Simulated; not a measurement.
# Hg8I4O4, a composed functional: a self-consistent calculation at fixed positions

Program: an electronic-structure code (development build), plane waves with its own PAW datasets. The cell is a known structure type with other elements put in, at an estimated volume, with no exact symmetry. It was generated, and needn't be a real material.

## Input

Lengths are in Å, energies in eV and positions fractional. Keys for the starting density, mixing and convergence are left out.

```yaml
crystal:
  lattice:
    - [0.10374732, 6.96672781, -0.10413727]
    - [8.69851676, -3.35256092, -0.17606716]
    - [1.51087635, 0.11795731, -6.62052761]
  atoms:
    - { symbol: Hg, position: [0.75387, 0.852833, 0.793294] }
    - { symbol: Hg, position: [0.92798, 0.137262, 0.728197] }
    - { symbol: Hg, position: [0.243951, 0.148148, 0.226064] }
    - { symbol: Hg, position: [0.101751, 0.870849, 0.249338] }
    - { symbol: Hg, position: [0.339888, 0.49295, 0.773659] }
    - { symbol: Hg, position: [0.868646, 0.506649, 0.698461] }
    - { symbol: Hg, position: [0.66534, 0.498864, 0.212746] }
    - { symbol: Hg, position: [0.148495, 0.477704, 0.301345] }
    - { symbol: I, position: [0.461218, 0.240291, 0.67956] }
    - { symbol: I, position: [0.228424, 0.753166, 0.810347] }
    - { symbol: I, position: [0.517577, 0.740006, 0.327599] }
    - { symbol: I, position: [0.788404, 0.243606, 0.178167] }
    - { symbol: O, position: [0.644338, 0.593463, 0.860301] }
    - { symbol: O, position: [0.045668, 0.407255, 0.627945] }
    - { symbol: O, position: [0.334446, 0.399659, 0.151034] }
    - { symbol: O, position: [0.943034, 0.591971, 0.347406] }
kpoints:
  mp_grid: { grid: [3, 2, 3], shift: [0.0, 0.0, 0.0] }
magnetization:
  spin_polarized: true
scf:
  occupations: { method: fermi_dirac }
hamiltonian:
  pseudopotentials: { kind: paw }
  xc:
    exchange: { pbe: { weight: 1.0, kappa: 1.295, mu: 0.1003 } }
    correlation: { lda: 1.0 }
basis:
  ecutwfc: 420
```

## Result

- Free energy: -141769.2766 eV per cell, -8860.5798 eV per atom (its zero depends on the PAW datasets)
- Energy extrapolated to zero smearing: -141769.2739 eV per cell
- Valence electrons: 252
- k-points at the start of the run: 10
- Spin: collinear, with every site's spin moment under 0.01 μB

Electrons near each atom are the smooth valence density's integral over a sphere (radii in Å: Hg 1.40, I 1.40, O 0.95). The spheres may overlap, only waves up to 11 Å⁻¹ are summed, and the values aren't ionic charges.

| Atom | Electrons |
|---|---|
| Hg 1 | 18.61 |
| Hg 2 | 18.60 |
| Hg 3 | 18.68 |
| Hg 4 | 18.60 |
| Hg 5 | 18.57 |
| Hg 6 | 18.82 |
| Hg 7 | 18.58 |
| Hg 8 | 18.81 |
| I 9 | 15.11 |
| I 10 | 15.13 |
| I 11 | 15.13 |
| I 12 | 15.14 |
| O 13 | 5.54 |
| O 14 | 5.71 |
| O 15 | 5.61 |
| O 16 | 5.59 |

Long-wave Fourier components of the smooth valence density, as the integral over the cell of the density times exp(-iG·r), in electrons:

| h k l | d, Å | Re | Im |
|---|---|---|---|
| 0 1 0 | 8.479 | -45.4 | -3.68 |
| 0 0 1 | 6.577 | -1.05 | -0.46 |
| 1 0 0 | 6.491 | 16.0 | -6.03 |
| 1 -1 0 | 6.391 | 14.5 | 3.18 |
| 0 1 1 | 5.959 | 3.17 | 3.36 |
| 1 0 1 | 4.929 | -28.6 | 3.92 |
| 1 -1 -1 | 4.745 | 37.4 | -2.56 |
| 0 1 -1 | 4.668 | 11.9 | 2.02 |
| 1 -1 1 | 4.438 | -13.8 | -2.92 |
| 1 1 0 | 4.437 | 10.2 | -5.53 |
| 1 0 -1 | 4.363 | 12.7 | 3.83 |
| 1 -2 0 | 4.341 | 18.7 | -1.14 |
| 0 2 0 | 4.239 | 6.31 | 1.24 |
| 1 1 1 | 4.104 | -9.84 | -1.05 |

This state isn't known to be the ground state.
